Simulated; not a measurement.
# O2RhLi, PBE: a self-consistent calculation at fixed positions

Program: an electronic-structure code (development build), plane waves with its own PAW datasets. The cell is a known structure type with other elements put in, at an estimated volume. It was generated, and needn't be a real material.

## Input

Lengths are in Å, energies in eV and positions fractional. Keys for the starting density, mixing and convergence are left out.

```yaml
crystal:
  lattice:
    - [0.0, 2.67393567, 0.0]
    - [2.49162165, -1.33696784, 0.0]
    - [-0.66132249, 1.33696784, -4.89535905]
  atoms:
    - { symbol: O, position: [0.278, 0.761, 0.205] }
    - { symbol: O, position: [0.722, 0.239, 0.795] }
    - { symbol: Rh, position: [0.0, 0.0, 0.0] }
    - { symbol: Li, position: [0.5, 0.5, 0.5] }
kpoints:
  mp_grid: { grid: [8, 7, 4], shift: [0.5, 0.0, 0.5] }
magnetization:
  spin_polarized: false
scf:
  occupations: { method: fermi_dirac }
  lower_state_search: "off"
hamiltonian:
  pseudopotentials: { kind: paw }
  xc: pbe
basis:
  ecutwfc: 420
```

## Result

- Free energy: -7739.5519 eV per cell, -1934.8880 eV per atom (its zero depends on the PAW datasets)
- Energy extrapolated to zero smearing: -7739.5517 eV per cell
- Valence electrons: 32
- k-points at the start of the run: 112
- Spin: not polarised

Electrons near each atom are the smooth valence density's integral over a sphere (radii in Å: O 0.95, Rh 1.40, Li 1.40). The spheres may overlap, only waves up to 11 Å⁻¹ are summed, and the values aren't ionic charges.

| Atom | Electrons |
|---|---|
| O 1 | 5.98 |
| O 2 | 5.98 |
| Rh 3 | 18.36 |
| Li 4 | 3.22 |

Long-wave Fourier components of the smooth valence density, as the integral over the cell of the density times exp(-iG·r), in electrons:

| h k l | d, Å | Re | Im |
|---|---|---|---|
| 0 0 1 | 4.895 | 14.6 | 0.00 |
| 0 1 0 | 2.469 | 7.77 | 0.00 |
| 0 0 2 | 2.448 | 3.96 | 0.00 |
| 0 1 -1 | 2.334 | 3.08 | 0.00 |
| 1 0 0 | 2.320 | 5.42 | 0.00 |
| 1 -1 1 | 2.320 | 5.42 | 0.00 |
| 1 0 1 | 2.254 | 2.55 | 0.00 |
| 1 -1 0 | 2.254 | 2.55 | 0.00 |
| 0 1 1 | 2.095 | 15.1 | 0.00 |
| 1 0 -1 | 1.968 | 13.4 | 0.00 |
| 1 -1 2 | 1.968 | 13.4 | 0.00 |
| 0 1 -2 | 1.868 | 1.41 | 0.00 |
| 1 0 2 | 1.853 | 2.52 | 0.00 |
| 1 -1 -1 | 1.853 | 2.52 | 0.00 |

This state isn't known to be the ground state.
